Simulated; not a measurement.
# CmAs, r2SCAN +U: a self-consistent calculation at fixed positions

Program: an electronic-structure code (development build), plane waves with its own PAW datasets. The cell matches entry 1008976 of the Crystallography Open Database, at 1.042 times its volume per atom.

## Input

Lengths are in Å, energies in eV and positions fractional. Keys for the starting density, mixing and convergence are left out.

```yaml
crystal:
  lattice:
    - [0.0, 2.991184, 2.991184]
    - [2.991184, 0.0, 2.991184]
    - [2.991184, 2.991184, 0.0]
  atoms:
    - { symbol: Cm, position: [0.5, 0.5, 0.5] }
    - { symbol: As, position: [0.0, 0.0, 0.0] }
kpoints:
  mp_grid: { grid: [5, 5, 5], shift: [0.0, 0.0, 0.0] }
magnetization:
  spin_polarized: false
scf:
  occupations: { method: fermi_dirac }
hamiltonian:
  pseudopotentials: { kind: paw }
  xc: r2scan
  hubbard:
    projectors: all-electron-ortho-atomic
    sites: [{ species: Cm, l: f, u_eff: 5.07 }]
basis:
  ecutwfc: 500
```

## Result

- Free energy: -21060.0494 eV per cell, -10530.0247 eV per atom (its zero depends on the PAW datasets)
- Energy extrapolated to zero smearing: -21060.0269 eV per cell
- Valence electrons: 33
- k-points at the start of the run: 63 (the crystal's symmetry wasn't imposed)
- Spin: not polarised

Electrons near each atom are the smooth valence density's integral over a sphere (radii in Å: Cm 1.40, As 1.40). The spheres may overlap, only waves up to 11 Å⁻¹ are summed, and the values aren't ionic charges.

| Atom | Electrons |
|---|---|
| Cm 1 | 15.51 |
| As 2 | 14.18 |

Eigenvalues of the Hubbard occupation matrices (for one spin):

- Cm 1 5f: 0.00 0.00 0.01 0.93 0.93 0.98 0.99

Long-wave Fourier components of the smooth valence density, as its integral over the cell times exp(-iG·r), in electrons:

| h k l | d, Å | Re | Im |
|---|---|---|---|
| 1 1 1 | 3.454 | -0.02 | 0.00 |
| 0 1 0 | 3.454 | 0.03 | 0.00 |
| 1 0 0 | 3.454 | 0.03 | 0.00 |
| 0 0 1 | 3.454 | 0.03 | 0.00 |
| 0 1 1 | 2.991 | 19.8 | 0.00 |
| 1 0 1 | 2.991 | 19.8 | 0.00 |
| 1 1 0 | 2.991 | 19.8 | 0.00 |
| 1 1 2 | 2.115 | 13.7 | 0.00 |
| 1 2 1 | 2.115 | 13.7 | 0.00 |
| 1 -1 0 | 2.115 | 13.7 | 0.00 |
| 2 1 1 | 2.115 | 13.7 | 0.00 |
| 0 1 -1 | 2.115 | 13.7 | 0.00 |
| 1 0 -1 | 2.115 | 13.7 | 0.00 |
| 0 1 2 | 1.804 | 1.81 | 0.00 |

This state isn't known to be the ground state.
